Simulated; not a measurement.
# Br4Be2, HSE06: a self-consistent calculation at fixed positions

Program: an electronic-structure code (development build), plane waves with its own PAW datasets. The cell is strained, with displaced atoms. It was generated, and needn't be a real material.

## Input

Lengths are in Å, energies in eV and positions fractional. Keys for the starting density, mixing and convergence are left out.

```yaml
crystal:
  lattice:
    - [0.00055, -0.006617, 5.401366]
    - [5.439641, -0.009318, 0.000552]
    - [2.710841, 5.070425, -2.706617]
  atoms:
    - { symbol: Br, position: [0.114682, 0.075723, 0.221002] }
    - { symbol: Br, position: [0.886073, 0.853472, 0.814028] }
    - { symbol: Br, position: [0.406326, 0.305433, 0.766683] }
    - { symbol: Br, position: [0.602495, 0.690155, 0.215761] }
    - { symbol: Be, position: [0.254232, 0.064575, 0.95981] }
    - { symbol: Be, position: [0.735647, 0.012415, 0.98734] }
kpoints:
  mp_grid: { grid: [2, 2, 2], shift: [0, 0, 0] }
magnetization:
  spin_polarized: false
scf:
  occupations: { method: fermi_dirac }
hamiltonian:
  pseudopotentials: { kind: paw }
  xc: hse06
basis:
  ecutwfc: 420
```

## Result

The hybrid ran on the mesh above. Its free energy and density were then corrected to a 4×4×4 mesh, by adding the change that a PBE run showed between the two meshes.

- Free energy: -11330.7805 eV per cell, -1888.4634 eV per atom (its zero depends on the PAW datasets)
- Valence electrons: 32
- k-points at the start of the run: 8
- Spin: not polarised

Electrons near each atom are the smooth valence density's integral over a sphere (radii in Å: Br 1.40, Be 1.31). The spheres may overlap, only waves up to 11 Å⁻¹ are summed, and the values aren't ionic charges.

| Atom | Electrons |
|---|---|
| Br 1 | 6.27 |
| Br 2 | 6.24 |
| Br 3 | 6.45 |
| Br 4 | 6.25 |
| Be 5 | 2.70 |
| Be 6 | 3.06 |

Long-wave Fourier components of the smooth valence density, as its integral over the cell times exp(-iG·r), in electrons:

| h k l | d, Å | Re | Im |
|---|---|---|---|
| 0 0 1 | 5.072 | 7.02 | 0.05 |
| 0 1 0 | 4.801 | 6.16 | 1.22 |
| 0 1 1 | 4.787 | 6.89 | 0.08 |
| 1 0 -1 | 4.772 | 1.15 | 1.50 |
| 1 0 0 | 4.763 | -0.73 | 0.29 |
| 1 1 0 | 3.833 | -1.23 | 0.42 |
| 1 -1 -1 | 3.832 | -0.88 | 0.06 |
| 1 1 -1 | 3.064 | 10.8 | 1.69 |
| 1 -1 0 | 3.059 | 10.8 | -1.41 |
| 1 -1 -2 | 3.057 | -10.6 | 0.94 |
| 1 1 1 | 3.052 | -11.4 | -0.79 |
| 0 1 -1 | 2.876 | -0.26 | 1.19 |
| 1 0 -2 | 2.869 | 1.50 | -0.51 |
| 0 1 2 | 2.867 | -0.99 | 0.46 |

This state isn't known to be the ground state.
